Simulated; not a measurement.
# F6TiRb2K, r2SCAN: a self-consistent calculation at fixed positions

Program: an electronic-structure code (development build), plane waves with its own PAW datasets. The cell is strained, with displaced atoms. It was generated, and needn't be a real material.

## Input

Lengths are in Å, energies in eV and positions fractional. Keys for the starting density, mixing and convergence are left out.

```yaml
crystal:
  lattice:
    - [-0.056215, 4.345201, 4.4337]
    - [4.38318, -0.033729, 4.411215]
    - [4.32872, 4.268255, 0.020732]
  atoms:
    - { symbol: F, position: [0.794009, 0.216978, 0.247452] }
    - { symbol: F, position: [0.238177, 0.786228, 0.198726] }
    - { symbol: F, position: [0.201093, 0.775609, 0.805585] }
    - { symbol: F, position: [0.809754, 0.200603, 0.78174] }
    - { symbol: F, position: [0.225853, 0.229823, 0.791084] }
    - { symbol: F, position: [0.764943, 0.78356, 0.224358] }
    - { symbol: Ti, position: [0.979991, 0.008213, 0.020932] }
    - { symbol: Rb, position: [0.257609, 0.234686, 0.258815] }
    - { symbol: Rb, position: [0.738355, 0.732496, 0.788502] }
    - { symbol: K, position: [0.498676, 0.493283, 0.50898] }
kpoints:
  mp_grid: { grid: [4, 4, 4], shift: [0.0, 0.5, 0.5] }
magnetization:
  spin_polarized: false
scf:
  occupations: { method: fermi_dirac }
  lower_state_search: "off"
hamiltonian:
  pseudopotentials: { kind: paw }
  xc: r2scan
basis:
  ecutwfc: 500
```

## Result

- Free energy: -15476.2412 eV per cell, -1547.6241 eV per atom (its zero depends on the PAW datasets)
- Energy extrapolated to zero smearing: -15476.1259 eV per cell
- Valence electrons: 81
- k-points at the start of the run: 32
- Spin: not polarised

Electrons near each atom are the smooth valence density's integral over a sphere (radii in Å: F 0.96, Ti 1.40, Rb 1.40, K 1.40). The spheres may overlap, only waves up to 11 Å⁻¹ are summed, and the values aren't ionic charges.

| Atom | Electrons |
|---|---|
| F 1 | 6.78 |
| F 2 | 6.78 |
| F 3 | 6.76 |
| F 4 | 6.81 |
| F 5 | 6.75 |
| F 6 | 6.77 |
| Ti 7 | 12.18 |
| Rb 8 | 7.45 |
| Rb 9 | 7.45 |
| K 10 | 7.98 |

Long-wave Fourier components of the smooth valence density, as the integral over the cell of the density times exp(-iG·r), in electrons:

| h k l | d, Å | Re | Im |
|---|---|---|---|
| 1 0 0 | 5.110 | 9.94 | 0.69 |
| 0 1 0 | 5.075 | 10.5 | -0.64 |
| 1 1 1 | 5.022 | 6.98 | -0.85 |
| 0 0 1 | 4.990 | 12.1 | -1.32 |
| 1 1 0 | 4.412 | 16.8 | -1.14 |
| 0 1 1 | 4.383 | 17.2 | 0.68 |
| 1 0 1 | 4.322 | 17.9 | 0.07 |
| 1 -1 0 | 3.118 | 12.7 | 3.13 |
| 1 0 -1 | 3.110 | 11.4 | -1.45 |
| 1 2 1 | 3.109 | 10.8 | 2.21 |
| 2 1 1 | 3.103 | 11.2 | 1.47 |
| 0 1 -1 | 3.072 | 11.7 | 5.50 |
| 1 1 2 | 3.039 | 11.4 | -1.43 |
| 2 1 0 | 2.668 | 4.46 | 0.83 |

This state isn't known to be the ground state.
